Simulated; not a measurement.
# C4Re8, PBE: a self-consistent calculation at fixed positions

Program: an electronic-structure code (development build), plane waves with its own PAW datasets. The cell is disordered. It was generated, and needn't be a real material.

## Input

Lengths are in Å, energies in eV and positions fractional. Keys for the starting density, mixing and convergence are left out.

```yaml
crystal:
  lattice:
    - [5.373229, 0.830788, -1.190469]
    - [-0.327194, 4.473695, -1.438721]
    - [0.00226, 0.582959, 5.070185]
  atoms:
    - { symbol: C, position: [0.175756, 0.266247, 0.683156] }
    - { symbol: C, position: [0.672853, 0.872928, 0.340796] }
    - { symbol: C, position: [0.33694, 0.52506, 0.724946] }
    - { symbol: C, position: [0.82484, 0.074718, 0.229656] }
    - { symbol: Re, position: [0.028813, 0.333041, 0.060421] }
    - { symbol: Re, position: [0.322366, 0.932081, 0.067813] }
    - { symbol: Re, position: [0.419346, 0.385862, 0.354511] }
    - { symbol: Re, position: [0.857446, 0.507653, 0.467854] }
    - { symbol: Re, position: [0.916399, 0.788017, 0.912955] }
    - { symbol: Re, position: [0.613855, 0.537417, 0.033111] }
    - { symbol: Re, position: [0.372764, 0.883705, 0.587818] }
    - { symbol: Re, position: [0.719366, 0.164671, 0.678966] }
kpoints:
  mp_grid: { grid: [4, 4, 4], shift: [0.0, 0.5, 0.0] }
magnetization:
  spin_polarized: false
scf:
  occupations: { method: fermi_dirac }
  lower_state_search: "off"
hamiltonian:
  pseudopotentials: { kind: paw }
  xc: pbe
basis:
  ecutwfc: 420
```

## Result

- Free energy: -87922.3287 eV per cell, -7326.8607 eV per atom (its zero depends on the PAW datasets)
- Energy extrapolated to zero smearing: -87922.2170 eV per cell
- Valence electrons: 136
- k-points at the start of the run: 32
- Spin: not polarised

Electrons near each atom are the smooth valence density's integral over a sphere (radii in Å: C 1.06, Re 1.40). The spheres may overlap, only waves up to 11 Å⁻¹ are summed, and the values aren't ionic charges.

| Atom | Electrons |
|---|---|
| C 1 | 4.15 |
| C 2 | 4.51 |
| C 3 | 4.47 |
| C 4 | 4.10 |
| Re 5 | 15.18 |
| Re 6 | 14.87 |
| Re 7 | 15.00 |
| Re 8 | 14.96 |
| Re 9 | 14.97 |
| Re 10 | 15.49 |
| Re 11 | 14.62 |
| Re 12 | 15.14 |

Long-wave Fourier components of the smooth valence density, as its integral over the cell times exp(-iG·r), in electrons:

| h k l | d, Å | Re | Im |
|---|---|---|---|
| 1 0 0 | 5.428 | -6.21 | 7.95 |
| 0 0 1 | 4.930 | 6.33 | -0.20 |
| 0 1 0 | 4.594 | -7.87 | -2.42 |
| 1 0 -1 | 4.011 | 16.6 | -5.97 |
| 1 1 0 | 3.706 | -1.12 | -14.1 |
| 0 1 -1 | 3.694 | 6.11 | -3.11 |
| 1 1 -1 | 3.414 | 7.95 | -12.5 |
| 1 0 1 | 3.371 | 7.24 | 2.23 |
| 1 -1 0 | 3.337 | -5.83 | -6.33 |
| 0 1 1 | 3.104 | -2.12 | 16.0 |
| 1 -1 1 | 2.788 | 10.6 | -10.1 |
| 1 -1 -1 | 2.739 | 12.3 | 7.63 |
| 2 0 0 | 2.714 | -2.22 | 20.5 |
| 1 1 1 | 2.653 | -4.63 | -3.16 |

This state isn't known to be the ground state.
